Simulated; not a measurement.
# Cs3Cl9Mn3, a composed functional: a self-consistent calculation at fixed positions

Program: an electronic-structure code (development build), plane waves with its own PAW datasets. The cell is strained, with displaced atoms. It was generated, and needn't be a real material.

## Input

Lengths are in Å, energies in eV and positions fractional. Keys for the starting density, mixing and convergence are left out.

```yaml
crystal:
  lattice:
    - [3.598801, 6.147393, -0.072101]
    - [-3.712126, 6.212821, 0.099013]
    - [-0.175958, -4.100664, 8.732567]
  atoms:
    - { symbol: Cs, position: [0.205432, 0.217647, 0.636362] }
    - { symbol: Cs, position: [0.795835, 0.820835, 0.400733] }
    - { symbol: Cl, position: [0.657342, 0.259342, 0.665331] }
    - { symbol: Cl, position: [0.713322, 0.711514, 0.690037] }
    - { symbol: Cl, position: [0.282069, 0.651975, 0.650267] }
    - { symbol: Cl, position: [0.283192, 0.791621, 0.36533] }
    - { symbol: Cl, position: [0.732847, 0.286289, 0.335562] }
    - { symbol: Cl, position: [0.29416, 0.27995, 0.326926] }
    - { symbol: Cs, position: [0.019835, 0.020779, 0.020497] }
    - { symbol: Mn, position: [0.339031, 0.404987, 0.133599] }
    - { symbol: Mn, position: [0.55516, 0.628405, 0.831933] }
    - { symbol: Mn, position: [0.524815, 0.483201, 0.502211] }
    - { symbol: Cl, position: [0.477357, 0.555749, 0.025647] }
    - { symbol: Cl, position: [0.031065, 0.48181, 0.986912] }
    - { symbol: Cl, position: [0.505486, 0.989472, 0.003928] }
kpoints:
  mp_grid: { grid: [3, 3, 2], shift: [0.0, 0.0, 0.0] }
magnetization:
  spin_polarized: false
scf:
  occupations: { method: fermi_dirac }
  lower_state_search: "off"
hamiltonian:
  pseudopotentials: { kind: paw }
  xc: { exchange: { rpw86: 0.55, pbe: 0.45 }, correlation: lyp }
basis:
  ecutwfc: 420
```

## Result

- Free energy: -38646.1377 eV per cell, -2576.4092 eV per atom (its zero depends on the PAW datasets)
- Energy extrapolated to zero smearing: -38645.8340 eV per cell
- Valence electrons: 135
- k-points at the start of the run: 10
- Spin: not polarised

Electrons near each atom are the smooth valence density's integral over a sphere (radii in Å: Cs 1.40, Cl 1.28, Mn 1.40). The spheres may overlap, only waves up to 11 Å⁻¹ are summed, and the values aren't ionic charges.

| Atom | Electrons |
|---|---|
| Cs 1 | 6.68 |
| Cs 2 | 6.68 |
| Cl 3 | 6.31 |
| Cl 4 | 6.25 |
| Cl 5 | 6.49 |
| Cl 6 | 6.21 |
| Cl 7 | 6.29 |
| Cl 8 | 6.24 |
| Cs 9 | 6.66 |
| Mn 10 | 14.47 |
| Mn 11 | 14.60 |
| Mn 12 | 14.65 |
| Cl 13 | 6.25 |
| Cl 14 | 6.39 |
| Cl 15 | 6.20 |

Long-wave Fourier components of the smooth valence density, as its integral over the cell times exp(-iG·r), in electrons:

| h k l | d, Å | Re | Im |
|---|---|---|---|
| 0 0 1 | 8.734 | -2.11 | 2.29 |
| 0 1 0 | 6.222 | -34.8 | -0.08 |
| 1 0 0 | 6.017 | -38.1 | -8.06 |
| 1 1 -1 | 6.009 | -33.8 | -2.70 |
| 1 0 -1 | 5.720 | 18.1 | -1.73 |
| 0 1 -1 | 5.611 | 17.3 | 5.87 |
| 1 1 0 | 5.597 | 18.8 | 1.05 |
| 0 1 1 | 4.657 | -13.1 | -2.75 |
| 1 1 -2 | 4.487 | -11.0 | 0.47 |
| 1 0 1 | 4.432 | -8.85 | -14.3 |
| 0 0 2 | 4.367 | 11.7 | -3.55 |
| 1 0 -2 | 4.092 | 14.2 | -1.83 |
| 1 1 1 | 4.004 | 8.43 | 1.09 |
| 0 1 -2 | 3.955 | 12.8 | -6.70 |

This state isn't known to be the ground state.
